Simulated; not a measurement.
# Ho2Ga2O8, PBE: a self-consistent calculation at fixed positions

Program: an electronic-structure code (development build), plane waves with its own PAW datasets. The cell is a known structure type with other elements put in, then strained and with its atoms displaced. It was generated, and needn't be a real material.

## Input

Lengths are in Å, energies in eV and positions fractional. Keys for the starting density, mixing and convergence are left out.

```yaml
crystal:
  lattice:
    - [-0.077677, 4.983348, -0.041044]
    - [4.832058, -0.077677, 0.099239]
    - [2.265448, 2.499051, -5.37552]
  atoms:
    - { symbol: Ho, position: [0.487391, 0.480283, 0.997626] }
    - { symbol: Ho, position: [0.264692, 0.737978, 0.478101] }
    - { symbol: Ga, position: [0.005945, 0.009542, 0.999099] }
    - { symbol: Ga, position: [0.774021, 0.271015, 0.484528] }
    - { symbol: O, position: [0.228123, 0.325957, 0.844833] }
    - { symbol: O, position: [0.089597, 0.191734, 0.326799] }
    - { symbol: O, position: [0.940492, 0.820847, 0.848559] }
    - { symbol: O, position: [0.557907, 0.476424, 0.340431] }
    - { symbol: O, position: [0.528622, 0.90267, 0.669994] }
    - { symbol: O, position: [0.649902, 0.080193, 0.18884] }
    - { symbol: O, position: [0.785114, 0.391822, 0.686812] }
    - { symbol: O, position: [0.12188, 0.717324, 0.172513] }
kpoints:
  mp_grid: { grid: [4, 4, 4], shift: [0.5, 0.5, 0.0] }
magnetization:
  spin_polarized: false
scf:
  occupations: { method: fermi_dirac }
  lower_state_search: "off"
hamiltonian:
  pseudopotentials: { kind: paw }
  xc: pbe
basis:
  ecutwfc: 420
```

## Result

- Free energy: -34736.7973 eV per cell, -2894.7331 eV per atom (its zero depends on the PAW datasets)
- Energy extrapolated to zero smearing: -34736.1744 eV per cell
- Valence electrons: 116
- k-points at the start of the run: 32
- Spin: not polarised

Electrons near each atom are the smooth valence density's integral over a sphere (radii in Å: Ho 1.40, Ga 1.40, O 0.95). The spheres may overlap, only waves up to 11 Å⁻¹ are summed, and the values aren't ionic charges.

| Atom | Electrons |
|---|---|
| Ho 1 | 19.20 |
| Ho 2 | 19.05 |
| Ga 3 | 15.15 |
| Ga 4 | 15.03 |
| O 5 | 5.83 |
| O 6 | 5.80 |
| O 7 | 5.73 |
| O 8 | 5.69 |
| O 9 | 5.59 |
| O 10 | 5.67 |
| O 11 | 5.84 |
| O 12 | 5.69 |

Long-wave Fourier components of the smooth valence density, as its integral over the cell times exp(-iG·r), in electrons:

| h k l | d, Å | Re | Im |
|---|---|---|---|
| 0 0 1 | 5.401 | 0.87 | -3.69 |
| 1 0 1 | 4.551 | -3.79 | 0.85 |
| 1 0 0 | 4.496 | -4.04 | -5.31 |
| 0 1 0 | 4.476 | -8.30 | 0.01 |
| 0 1 1 | 4.342 | -1.72 | -5.05 |
| 1 -1 0 | 3.522 | 0.24 | 2.00 |
| 1 1 1 | 3.414 | 1.16 | 4.93 |
| 1 -1 1 | 3.007 | 44.9 | -0.92 |
| 0 1 -1 | 2.944 | 1.03 | -2.48 |
| 1 0 2 | 2.940 | 4.27 | -2.44 |
| 1 1 0 | 2.909 | 42.8 | 1.98 |
| 1 0 -1 | 2.896 | 4.47 | -1.10 |
| 1 -1 -1 | 2.896 | 42.8 | -7.11 |
| 1 1 2 | 2.862 | 43.4 | 4.25 |

This state isn't known to be the ground state.
